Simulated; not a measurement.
# TeIBi, PBE: a self-consistent calculation at fixed positions

Program: an electronic-structure code (development build), plane waves with its own PAW datasets. The cell is a slab in vacuum. It was generated, and needn't be a real material.

## Input

Lengths are in Å, energies in eV and positions fractional. Keys for the starting density, mixing and convergence are left out.

```yaml
crystal:
  lattice:
    - [4.449159, 0.0, 0.0]
    - [-0.008056, -6.982906, 0.0]
    - [0.0, 0.0, 18.56621787]
  atoms:
    - { symbol: Te, position: [0.581154, 0.403004, 0.42382645] }
    - { symbol: I, position: [0.033263, 0.735637, 0.49061679] }
    - { symbol: Bi, position: [0.658931, 0.98816, 0.57617355] }
kpoints:
  mp_grid: { grid: [4, 3, 1], shift: [0.5, 0.0, 0.0] }
magnetization:
  spin_polarized: false
scf:
  occupations: { method: fermi_dirac }
hamiltonian:
  pseudopotentials: { kind: paw }
  xc: pbe
basis:
  ecutwfc: 420
```

## Result

- Free energy: -26887.0481 eV per cell, -8962.3494 eV per atom (its zero depends on the PAW datasets)
- Energy extrapolated to zero smearing: -26886.9885 eV per cell
- Valence electrons: 48
- k-points at the start of the run: 6
- Spin: not polarised

Electrons near each atom are the smooth valence density's integral over a sphere (radii in Å: Te 1.40, I 1.40, Bi 1.40). The spheres may overlap, only waves up to 11 Å⁻¹ are summed, and the values aren't ionic charges.

| Atom | Electrons |
|---|---|
| Te 1 | 13.84 |
| I 2 | 14.94 |
| Bi 3 | 12.64 |

Long-wave Fourier components of the smooth valence density, as its integral over the cell times exp(-iG·r), in electrons:

| h k l | d, Å | Re | Im |
|---|---|---|---|
| 0 0 1 | 18.566 | -43.7 | -1.56 |
| 0 0 2 | 9.283 | 32.4 | 2.90 |
| 0 1 0 | 6.983 | -0.15 | 7.85 |
| 0 1 1 | 6.536 | -2.97 | 2.66 |
| 0 1 -1 | 6.536 | 3.59 | -19.7 |
| 0 0 3 | 6.189 | -18.1 | -3.86 |
| 0 1 2 | 5.580 | 4.66 | -8.67 |
| 0 1 -2 | 5.580 | -6.06 | 29.1 |
| 0 0 4 | 4.642 | 5.13 | 4.33 |
| 0 1 3 | 4.631 | -4.49 | 8.97 |
| 0 1 -3 | 4.631 | 6.65 | -33.3 |
| 1 0 0 | 4.449 | -3.64 | 12.3 |
| 1 0 1 | 4.327 | 0.28 | -8.96 |
| 1 0 -1 | 4.327 | 3.32 | -11.9 |

This state isn't known to be the ground state.
